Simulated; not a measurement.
# WGe3, a composed functional +U: a self-consistent calculation at fixed positions

Program: an electronic-structure code (development build), plane waves with its own PAW datasets. The cell is a known structure type with other elements put in, at an estimated volume. It was generated, and needn't be a real material.

## Input

Lengths are in Å, energies in eV and positions fractional. Keys for the starting density, mixing and convergence are left out.

```yaml
crystal:
  lattice:
    - [4.012125, 0.0, 0.0]
    - [0.0, 4.012125, 0.0]
    - [0.0, 0.0, 4.012125]
  atoms:
    - { symbol: W, position: [0.0, 0.0, 0.0] }
    - { symbol: Ge, position: [0.0, 0.5, 0.5] }
    - { symbol: Ge, position: [0.5, 0.0, 0.5] }
    - { symbol: Ge, position: [0.5, 0.5, 0.0] }
kpoints:
  mp_grid: { grid: [5, 5, 5], shift: [0.0, 0.0, 0.0] }
magnetization:
  spin_polarized: false
scf:
  occupations: { method: fermi_dirac }
  lower_state_search: "off"
hamiltonian:
  pseudopotentials: { kind: paw }
  xc: { exchange: pbe, correlation: lyp }
  hubbard:
    projectors: all-electron-ortho-atomic
    sites: [{ species: W, l: d, u_eff: 0.52 }]
basis:
  ecutwfc: 420
```

## Result

- Free energy: -23252.3381 eV per cell, -5813.0845 eV per atom (its zero depends on the PAW datasets)
- Energy extrapolated to zero smearing: -23252.2799 eV per cell
- Valence electrons: 56
- k-points at the start of the run: 10
- Spin: not polarised

Electrons near each atom are the smooth valence density's integral over a sphere (radii in Å: W 1.40, Ge 1.40). The spheres may overlap, only waves up to 11 Å⁻¹ are summed, and the values aren't ionic charges.

| Atom | Electrons |
|---|---|
| W 1 | 12.30 |
| Ge 2 | 12.99 |
| Ge 3 | 12.99 |
| Ge 4 | 12.99 |

Eigenvalues of the Hubbard occupation matrices (for one spin):

- W 1 5d: 0.48 0.48 0.48 0.56 0.56

Long-wave Fourier components of the smooth valence density, as its integral over the cell times exp(-iG·r), in electrons:

| h k l | d, Å | Re | Im |
|---|---|---|---|
| 0 0 1 | 4.012 | -1.51 | 0.00 |
| 0 1 0 | 4.012 | -1.51 | 0.00 |
| 1 0 0 | 4.012 | -1.51 | 0.00 |
| 0 1 1 | 2.837 | -2.54 | 0.00 |
| 0 1 -1 | 2.837 | -2.54 | 0.00 |
| 1 0 1 | 2.837 | -2.54 | 0.00 |
| 1 0 -1 | 2.837 | -2.54 | 0.00 |
| 1 1 0 | 2.837 | -2.54 | 0.00 |
| 1 -1 0 | 2.837 | -2.54 | 0.00 |
| 1 1 1 | 2.316 | 29.6 | 0.00 |
| 1 1 -1 | 2.316 | 29.6 | 0.00 |
| 1 -1 1 | 2.316 | 29.6 | 0.00 |
| 1 -1 -1 | 2.316 | 29.6 | 0.00 |
| 0 0 2 | 2.006 | 25.8 | 0.00 |

This state isn't known to be the ground state.
